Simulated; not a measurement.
# B2Fe2Ho, PBE: a self-consistent calculation at fixed positions

Program: an electronic-structure code (development build), plane waves with its own PAW datasets. The cell is strained, with displaced atoms. It was generated, and needn't be a real material.

## Input

Lengths are in Å, energies in eV and positions fractional. Keys for the starting density, mixing and convergence are left out.

```yaml
crystal:
  lattice:
    - [0.089632, 3.546936, -0.066162]
    - [3.465447, 0.089632, 0.038908]
    - [1.725554, 1.906684, -4.754029]
  atoms:
    - { symbol: B, position: [0.370828, 0.392483, 0.245896] }
    - { symbol: B, position: [0.622326, 0.57131, 0.763697] }
    - { symbol: Fe, position: [0.779183, 0.217252, 0.50068] }
    - { symbol: Fe, position: [0.254977, 0.707858, 0.515615] }
    - { symbol: Ho, position: [0.024556, 0.993062, 0.972137] }
kpoints:
  mp_grid: { grid: [6, 6, 4], shift: [0.5, 0.5, 0.5] }
magnetization:
  spin_polarized: false
scf:
  occupations: { method: fermi_dirac }
  lower_state_search: "off"
hamiltonian:
  pseudopotentials: { kind: paw }
  xc: pbe
basis:
  ecutwfc: 420
```

## Result

- Free energy: -20590.8968 eV per cell, -4118.1794 eV per atom (its zero depends on the PAW datasets)
- Energy extrapolated to zero smearing: -20590.5270 eV per cell
- Valence electrons: 59
- k-points at the start of the run: 72
- Spin: not polarised

Electrons near each atom are the smooth valence density's integral over a sphere (radii in Å: B 1.15, Fe 1.40, Ho 1.40). The spheres may overlap, only waves up to 11 Å⁻¹ are summed, and the values aren't ionic charges.

| Atom | Electrons |
|---|---|
| B 1 | 2.88 |
| B 2 | 2.95 |
| Fe 3 | 16.35 |
| Fe 4 | 16.38 |
| Ho 5 | 19.16 |

Long-wave Fourier components of the smooth valence density, as its integral over the cell times exp(-iG·r), in electrons:

| h k l | d, Å | Re | Im |
|---|---|---|---|
| 0 0 1 | 4.737 | -10.5 | 4.43 |
| 1 0 1 | 3.360 | 11.5 | 0.43 |
| 1 0 0 | 3.276 | 13.8 | -2.46 |
| 0 1 0 | 3.276 | 11.0 | 0.16 |
| 0 1 1 | 3.227 | 11.8 | 2.87 |
| 1 1 1 | 2.542 | -6.56 | -0.58 |
| 1 -1 0 | 2.414 | -5.70 | 4.27 |
| 1 0 2 | 2.403 | 11.9 | 2.22 |
| 0 0 2 | 2.369 | 27.9 | 1.96 |
| 0 1 -1 | 2.361 | 13.3 | -0.90 |
| 1 0 -1 | 2.314 | 9.11 | -3.32 |
| 0 1 2 | 2.306 | 12.5 | 4.39 |
| 1 1 2 | 2.249 | 28.8 | 2.99 |
| 1 1 0 | 2.231 | 29.0 | 1.22 |

This state isn't known to be the ground state.
